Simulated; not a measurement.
# ThPb3, r2SCAN: a self-consistent calculation at fixed positions

Program: an electronic-structure code (development build), plane waves with its own PAW datasets. The cell is a known structure type with other elements put in, then strained and with its atoms displaced. It was generated, and needn't be a real material.

## Input

Lengths are in Å, energies in eV and positions fractional. Keys for the starting density, mixing and convergence are left out.

```yaml
crystal:
  lattice:
    - [4.811964, 0.029558, 0.040201]
    - [0.029558, 4.939478, 0.136286]
    - [0.040201, 0.136286, 4.790743]
  atoms:
    - { symbol: Th, position: [0.065136, 0.976841, 0.052366] }
    - { symbol: Pb, position: [0.993368, 0.456798, 0.492576] }
    - { symbol: Pb, position: [0.47043, 0.088477, 0.549138] }
    - { symbol: Pb, position: [0.403065, 0.449492, 0.020554] }
kpoints:
  mp_grid: { grid: [4, 4, 4], shift: [0.5, 0.0, 0.0] }
magnetization:
  spin_polarized: false
scf:
  occupations: { method: fermi_dirac }
  lower_state_search: "off"
hamiltonian:
  pseudopotentials: { kind: paw }
  xc: r2scan
basis:
  ecutwfc: 500
```

## Result

- Free energy: -49006.1483 eV per cell, -12251.5371 eV per atom (its zero depends on the PAW datasets)
- Energy extrapolated to zero smearing: -49006.1086 eV per cell
- Valence electrons: 54
- k-points at the start of the run: 32
- Spin: not polarised

Electrons near each atom are the smooth valence density's integral over a sphere (radii in Å: Th 1.40, Pb 1.40). The spheres may overlap, only waves up to 11 Å⁻¹ are summed, and the values aren't ionic charges.

| Atom | Electrons |
|---|---|
| Th 1 | 8.62 |
| Pb 2 | 12.23 |
| Pb 3 | 12.25 |
| Pb 4 | 12.33 |

Long-wave Fourier components of the smooth valence density, as its integral over the cell times exp(-iG·r), in electrons:

| h k l | d, Å | Re | Im |
|---|---|---|---|
| 0 1 0 | 4.933 | -4.07 | -10.9 |
| 1 0 0 | 4.811 | -1.86 | -10.7 |
| 0 0 1 | 4.785 | -3.30 | -1.02 |
| 0 1 1 | 3.535 | -1.05 | 6.77 |
| 1 1 0 | 3.464 | -6.44 | 5.86 |
| 1 -1 0 | 3.425 | -2.41 | -3.93 |
| 1 0 1 | 3.421 | -4.16 | -9.09 |
| 1 0 -1 | 3.365 | -2.65 | -2.12 |
| 0 1 -1 | 3.343 | -3.45 | 2.34 |
| 1 1 1 | 2.876 | 20.1 | 1.17 |
| 1 -1 -1 | 2.821 | 19.9 | 6.30 |
| 1 -1 1 | 2.750 | 21.6 | 0.29 |
| 1 1 -1 | 2.740 | 19.6 | 7.40 |
| 0 2 0 | 2.467 | 14.5 | 1.71 |

This state isn't known to be the ground state.
